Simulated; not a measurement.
# Tm2As4Cu2, a composed functional: a self-consistent calculation at fixed positions

Program: an electronic-structure code (development build), plane waves with its own PAW datasets. The cell is a known structure type with other elements put in, at an estimated volume. It was generated, and needn't be a real material.

## Input

Lengths are in Å, energies in eV and positions fractional. Keys for the starting density, mixing and convergence are left out.

```yaml
crystal:
  lattice:
    - [3.809256, 0.0, 0.0]
    - [0.0, 3.809256, 0.0]
    - [0.0, 0.0, 9.660628]
  atoms:
    - { symbol: Tm, position: [0.25, 0.25, 0.23673] }
    - { symbol: Tm, position: [0.75, 0.75, 0.76327] }
    - { symbol: As, position: [0.75, 0.25, 0.0] }
    - { symbol: As, position: [0.25, 0.75, 0.0] }
    - { symbol: As, position: [0.75, 0.75, 0.33681] }
    - { symbol: As, position: [0.25, 0.25, 0.66319] }
    - { symbol: Cu, position: [0.75, 0.25, 0.5] }
    - { symbol: Cu, position: [0.25, 0.75, 0.5] }
kpoints:
  mp_grid: { grid: [5, 5, 2], shift: [0.0, 0.0, 0.0] }
magnetization:
  spin_polarized: false
scf:
  occupations: { method: fermi_dirac }
  lower_state_search: "off"
hamiltonian:
  pseudopotentials: { kind: paw }
  xc: { exchange: { pbe: 0.68, rpbe: 0.32 }, correlation: lyp }
basis:
  ecutwfc: 420
```

## Result

- Free energy: -58500.1736 eV per cell, -7312.5217 eV per atom (its zero depends on the PAW datasets)
- Energy extrapolated to zero smearing: -58499.8329 eV per cell
- Valence electrons: 144
- k-points at the start of the run: 12
- Spin: not polarised

Electrons near each atom are the smooth valence density's integral over a sphere (radii in Å: Tm 1.40, As 1.40, Cu 1.40). The spheres may overlap, only waves up to 11 Å⁻¹ are summed, and the values aren't ionic charges.

| Atom | Electrons |
|---|---|
| Tm 1 | 21.03 |
| Tm 2 | 21.03 |
| As 3 | 14.18 |
| As 4 | 14.18 |
| As 5 | 14.37 |
| As 6 | 14.37 |
| Cu 7 | 18.88 |
| Cu 8 | 18.88 |

Long-wave Fourier components of the smooth valence density, as its integral over the cell times exp(-iG·r), in electrons:

| h k l | d, Å | Re | Im |
|---|---|---|---|
| 0 0 1 | 9.661 | -19.4 | 0.00 |
| 0 0 2 | 4.830 | 9.18 | 0.00 |
| 0 1 1 | 3.544 | -15.2 | 0.00 |
| 0 1 -1 | 3.544 | 15.2 | 0.00 |
| 1 0 1 | 3.544 | -15.2 | 0.00 |
| 1 0 -1 | 3.544 | 15.2 | 0.00 |
| 0 0 3 | 3.220 | 3.82 | 0.00 |
| 0 1 2 | 2.991 | -23.1 | 0.00 |
| 0 1 -2 | 2.991 | 23.1 | 0.00 |
| 1 0 2 | 2.991 | -23.1 | 0.00 |
| 1 0 -2 | 2.991 | 23.1 | 0.00 |
| 1 1 0 | 2.694 | -1.75 | 0.00 |
| 1 -1 0 | 2.694 | 1.75 | 0.00 |
| 1 1 1 | 2.595 | -1.87 | 0.00 |

This state isn't known to be the ground state.
